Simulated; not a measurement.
# Cl8Ir2, PBE: a self-consistent calculation at fixed positions

Program: an electronic-structure code (development build), plane waves with its own PAW datasets. The cell is a known structure type with other elements put in, at an estimated volume. It was generated, and needn't be a real material.

## Input

Lengths are in Å, energies in eV and positions fractional. Keys for the starting density, mixing and convergence are left out.

```yaml
crystal:
  lattice:
    - [7.87269363, 8.2668741, 0.0]
    - [3.93634681, -4.13343705, 0.0]
    - [0.0, 0.0, -3.53471925]
  atoms:
    - { symbol: Cl, position: [0.0947, 0.8106, 0.5] }
    - { symbol: Cl, position: [0.5947, 0.8106, 0.5] }
    - { symbol: Cl, position: [0.4053, 0.1894, 0.5] }
    - { symbol: Cl, position: [0.9053, 0.1894, 0.5] }
    - { symbol: Ir, position: [0.0, 0.0, 0.0] }
    - { symbol: Ir, position: [0.5, 0.0, 0.0] }
    - { symbol: Cl, position: [0.1426, 0.2852, 0.0] }
    - { symbol: Cl, position: [0.6426, 0.2852, 0.0] }
    - { symbol: Cl, position: [0.3574, 0.7148, 0.0] }
    - { symbol: Cl, position: [0.8574, 0.7148, 0.0] }
kpoints:
  mp_grid: { grid: [2, 3, 5], shift: [0.5, 0.5, 0.5] }
magnetization:
  spin_polarized: false
scf:
  occupations: { method: fermi_dirac }
hamiltonian:
  pseudopotentials: { kind: paw }
  xc: pbe
basis:
  ecutwfc: 420
```

## Result

- Free energy: -32510.5051 eV per cell, -3251.0505 eV per atom (its zero depends on the PAW datasets)
- Energy extrapolated to zero smearing: -32510.3498 eV per cell
- Valence electrons: 90
- k-points at the start of the run: 9
- Spin: not polarised

Electrons near each atom are the smooth valence density's integral over a sphere (radii in Å: Cl 1.28, Ir 1.40). The spheres may overlap, only waves up to 11 Å⁻¹ are summed, and the values aren't ionic charges.

| Atom | Electrons |
|---|---|
| Cl 1 | 6.26 |
| Cl 2 | 6.26 |
| Cl 3 | 6.26 |
| Cl 4 | 6.26 |
| Ir 5 | 16.17 |
| Ir 6 | 16.17 |
| Cl 7 | 6.24 |
| Cl 8 | 6.24 |
| Cl 9 | 6.24 |
| Cl 10 | 6.24 |

Long-wave Fourier components of the smooth valence density, as its integral over the cell times exp(-iG·r), in electrons:

| h k l | d, Å | Re | Im |
|---|---|---|---|
| 2 0 0 | 5.701 | 32.0 | 0.00 |
| 0 1 0 | 5.701 | 32.0 | 0.00 |
| 2 -1 0 | 4.133 | 30.4 | 0.00 |
| 2 1 0 | 3.936 | 25.2 | 0.00 |
| 0 0 1 | 3.535 | 22.4 | 0.00 |
| 2 0 1 | 3.004 | 11.6 | 0.00 |
| 2 0 -1 | 3.004 | 11.6 | 0.00 |
| 0 1 1 | 3.004 | 11.6 | 0.00 |
| 0 1 -1 | 3.004 | 11.6 | 0.00 |
| 4 0 0 | 2.850 | -2.00 | 0.00 |
| 0 2 0 | 2.850 | -2.00 | 0.00 |
| 2 -1 1 | 2.686 | 37.5 | 0.00 |
| 2 -1 -1 | 2.686 | 37.5 | 0.00 |
| 2 1 1 | 2.630 | -4.26 | 0.00 |

This state isn't known to be the ground state.
